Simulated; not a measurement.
# S8Lu4Cd2, a composed functional: a self-consistent calculation at fixed positions

Program: an electronic-structure code (development build), plane waves with its own PAW datasets. The cell is disordered. It was generated, and needn't be a real material.

## Input

Lengths are in Å, energies in eV and positions fractional. Keys for the starting density, mixing and convergence are left out.

```yaml
crystal:
  lattice:
    - [8.583452, 0.224247, 0.151977]
    - [-0.473024, 6.572946, 0.036263]
    - [-0.264313, -1.300979, 6.335253]
  atoms:
    - { symbol: S, position: [0.906452, 0.296288, 0.424942] }
    - { symbol: S, position: [0.515136, 0.17939, 0.46209] }
    - { symbol: S, position: [0.141807, 0.595851, 0.682485] }
    - { symbol: S, position: [0.81302, 0.495253, 0.768612] }
    - { symbol: S, position: [0.930084, 0.836268, 0.627522] }
    - { symbol: S, position: [0.932022, 0.315672, 0.041016] }
    - { symbol: S, position: [0.396378, 0.865233, 0.597789] }
    - { symbol: S, position: [0.226013, 0.245339, 0.499557] }
    - { symbol: Lu, position: [0.926561, 0.86741, 0.110072] }
    - { symbol: Lu, position: [0.319355, 0.059657, 0.049856] }
    - { symbol: Lu, position: [0.647203, 0.594857, 0.376865] }
    - { symbol: Lu, position: [0.463471, 0.509572, 0.855827] }
    - { symbol: Cd, position: [0.231841, 0.604735, 0.264639] }
    - { symbol: Cd, position: [0.690644, 0.081731, 0.794364] }
kpoints:
  mp_grid: { grid: [2, 3, 3], shift: [0.5, 0.0, 0.5] }
magnetization:
  spin_polarized: false
scf:
  occupations: { method: fermi_dirac }
  lower_state_search: "off"
hamiltonian:
  pseudopotentials: { kind: paw }
  xc: { exchange: { slater: 0.13, b88: 0.87 }, correlation: pbesol }
basis:
  ecutwfc: 420
```

## Result

- Free energy: -82660.6326 eV per cell, -5904.3309 eV per atom (its zero depends on the PAW datasets)
- Energy extrapolated to zero smearing: -82660.4617 eV per cell
- Valence electrons: 188
- k-points at the start of the run: 9
- Spin: not polarised

Electrons near each atom are the smooth valence density's integral over a sphere (radii in Å: S 1.32, Lu 1.40, Cd 1.40). The spheres may overlap, only waves up to 11 Å⁻¹ are summed, and the values aren't ionic charges.

| Atom | Electrons |
|---|---|
| S 1 | 5.08 |
| S 2 | 5.16 |
| S 3 | 5.10 |
| S 4 | 5.20 |
| S 5 | 5.12 |
| S 6 | 5.10 |
| S 7 | 5.16 |
| S 8 | 5.06 |
| Lu 9 | 22.60 |
| Lu 10 | 22.59 |
| Lu 11 | 22.62 |
| Lu 12 | 22.64 |
| Cd 13 | 18.63 |
| Cd 14 | 18.65 |

Long-wave Fourier components of the smooth valence density, as its integral over the cell times exp(-iG·r), in electrons:

| h k l | d, Å | Re | Im |
|---|---|---|---|
| 1 0 0 | 8.572 | -19.6 | 1.64 |
| 0 1 0 | 6.458 | -7.99 | 16.3 |
| 0 0 1 | 6.348 | 21.2 | -8.56 |
| 1 -1 0 | 5.293 | 22.4 | -8.59 |
| 1 0 -1 | 5.197 | 19.7 | 7.44 |
| 0 1 -1 | 5.042 | 6.33 | -8.87 |
| 1 1 0 | 5.034 | 17.4 | 14.6 |
| 1 0 1 | 5.011 | -11.6 | -34.8 |
| 1 -1 1 | 4.365 | -4.14 | -24.5 |
| 1 1 -1 | 4.326 | 18.5 | 8.53 |
| 2 0 0 | 4.286 | -11.7 | 16.9 |
| 0 1 1 | 4.144 | 49.1 | -0.10 |
| 1 -1 -1 | 3.819 | 21.9 | 0.96 |
| 2 -1 0 | 3.660 | -11.2 | 19.3 |

This state isn't known to be the ground state.
